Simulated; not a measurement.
# Ca2Br2F2, r2SCAN: a self-consistent calculation at fixed positions

Program: an electronic-structure code (development build), plane waves with its own PAW datasets. The cell is a known structure type with other elements put in, at an estimated volume. It was generated, and needn't be a real material.

## Input

Lengths are in Å, energies in eV and positions fractional. Keys for the starting density, mixing and convergence are left out.

```yaml
crystal:
  lattice:
    - [4.051608, 0.0, 0.0]
    - [0.0, 4.051608, 0.0]
    - [0.0, 0.0, 7.093956]
  atoms:
    - { symbol: Ca, position: [0.25, 0.25, 0.1962] }
    - { symbol: Ca, position: [0.75, 0.75, 0.8038] }
    - { symbol: Br, position: [0.25, 0.25, 0.6432] }
    - { symbol: Br, position: [0.75, 0.75, 0.3568] }
    - { symbol: F, position: [0.75, 0.25, 0.0] }
    - { symbol: F, position: [0.25, 0.75, 0.0] }
kpoints:
  mp_grid: { grid: [5, 5, 3], shift: [0.0, 0.0, 0.5] }
magnetization:
  spin_polarized: false
scf:
  occupations: { method: fermi_dirac }
  lower_state_search: "off"
hamiltonian:
  pseudopotentials: { kind: paw }
  xc: r2scan
basis:
  ecutwfc: 500
```

## Result

- Free energy: -10862.3051 eV per cell, -1810.3842 eV per atom (its zero depends on the PAW datasets)
- Energy extrapolated to zero smearing: -10862.3051 eV per cell
- Valence electrons: 48
- k-points at the start of the run: 12
- Spin: not polarised

Electrons near each atom are the smooth valence density's integral over a sphere (radii in Å: Ca 1.40, Br 1.40, F 0.96). The spheres may overlap, only waves up to 11 Å⁻¹ are summed, and the values aren't ionic charges.

| Atom | Electrons |
|---|---|
| Ca 1 | 8.32 |
| Ca 2 | 8.32 |
| Br 3 | 6.19 |
| Br 4 | 6.19 |
| F 5 | 6.74 |
| F 6 | 6.74 |

Long-wave Fourier components of the smooth valence density, as its integral over the cell times exp(-iG·r), in electrons:

| h k l | d, Å | Re | Im |
|---|---|---|---|
| 0 0 1 | 7.094 | 11.8 | 0.00 |
| 0 0 2 | 3.547 | 0.41 | 0.00 |
| 0 1 1 | 3.518 | -5.94 | 0.00 |
| 0 1 -1 | 3.518 | 5.94 | 0.00 |
| 1 0 1 | 3.518 | -5.94 | 0.00 |
| 1 0 -1 | 3.518 | 5.94 | 0.00 |
| 1 1 0 | 2.865 | -5.22 | 0.00 |
| 1 -1 0 | 2.865 | 5.22 | 0.00 |
| 0 1 2 | 2.669 | -10.7 | 0.00 |
| 0 1 -2 | 2.669 | 10.7 | 0.00 |
| 1 0 2 | 2.669 | -10.7 | 0.00 |
| 1 0 -2 | 2.669 | 10.7 | 0.00 |
| 1 1 1 | 2.656 | 9.77 | 0.00 |
| 1 1 -1 | 2.656 | 9.77 | 0.00 |

This state isn't known to be the ground state.
